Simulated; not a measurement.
# MgCl2O2H3, r2SCAN: a self-consistent calculation at fixed positions

Program: an electronic-structure code (development build), plane waves with its own PAW datasets. The cell is a crystal's, with a point defect. It was generated, and needn't be a real material.

## Input

Lengths are in Å, energies in eV and positions fractional. Keys for the starting density, mixing and convergence are left out.

```yaml
crystal:
  lattice:
    - [3.72608, 4.336365, 0.079685]
    - [3.669007, -4.286919, -0.006423]
    - [0.50663, -0.032629, -3.710695]
  atoms:
    - { symbol: Mg, position: [0.001165, 0.999183, 0.00014] }
    - { symbol: Cl, position: [0.240117, 0.23653, 0.440122] }
    - { symbol: Cl, position: [0.764511, 0.75852, 0.55875] }
    - { symbol: O, position: [0.237461, 0.76641, 0.997475] }
    - { symbol: O, position: [0.764521, 0.232617, 0.00194] }
    - { symbol: H, position: [0.409242, 0.804295, 0.978596] }
    - { symbol: H, position: [0.198837, 0.591071, 0.024541] }
    - { symbol: H, position: [0.803353, 0.409998, 0.97765] }
kpoints:
  mp_grid: { grid: [3, 3, 5], shift: [0.0, 0.5, 0.5] }
magnetization:
  spin_polarized: false
scf:
  occupations: { method: fermi_dirac }
  lower_state_search: "off"
hamiltonian:
  pseudopotentials: { kind: paw }
  xc: r2scan
basis:
  ecutwfc: 500
```

## Result

- Free energy: -5282.5617 eV per cell, -660.3202 eV per atom (its zero depends on the PAW datasets)
- Energy extrapolated to zero smearing: -5282.4789 eV per cell
- Valence electrons: 39
- k-points at the start of the run: 23
- Spin: not polarised

Electrons near each atom are the smooth valence density's integral over a sphere (radii in Å: Mg 1.40, Cl 1.28, O 0.95, H 0.66). The spheres may overlap, only waves up to 11 Å⁻¹ are summed, and the values aren't ionic charges.

| Atom | Electrons |
|---|---|
| Mg 1 | 9.19 |
| Cl 2 | 6.16 |
| Cl 3 | 6.21 |
| O 4 | 6.04 |
| O 5 | 5.66 |
| H 6 | 1.03 |
| H 7 | 1.02 |
| H 8 | 1.00 |

Long-wave Fourier components of the smooth valence density, as its integral over the cell times exp(-iG·r), in electrons:

| h k l | d, Å | Re | Im |
|---|---|---|---|
| 1 0 0 | 5.631 | 10.3 | -0.48 |
| 0 1 0 | 5.544 | 9.60 | 0.74 |
| 1 -1 0 | 4.311 | 6.15 | 0.06 |
| 0 0 1 | 3.715 | 10.9 | 0.07 |
| 1 1 0 | 3.668 | 9.39 | -0.60 |
| 0 1 1 | 3.252 | 4.13 | 0.42 |
| 1 0 1 | 3.228 | 4.58 | -0.41 |
| 1 0 -1 | 2.988 | 9.71 | -0.34 |
| 0 1 -1 | 2.943 | 9.45 | 0.44 |
| 1 -1 -1 | 2.842 | -8.75 | 0.51 |
| 2 0 0 | 2.816 | -8.46 | 0.57 |
| 1 1 1 | 2.791 | 21.3 | -0.45 |
| 1 -1 1 | 2.787 | -8.29 | 0.34 |
| 0 2 0 | 2.772 | -7.73 | 0.13 |

This state isn't known to be the ground state.
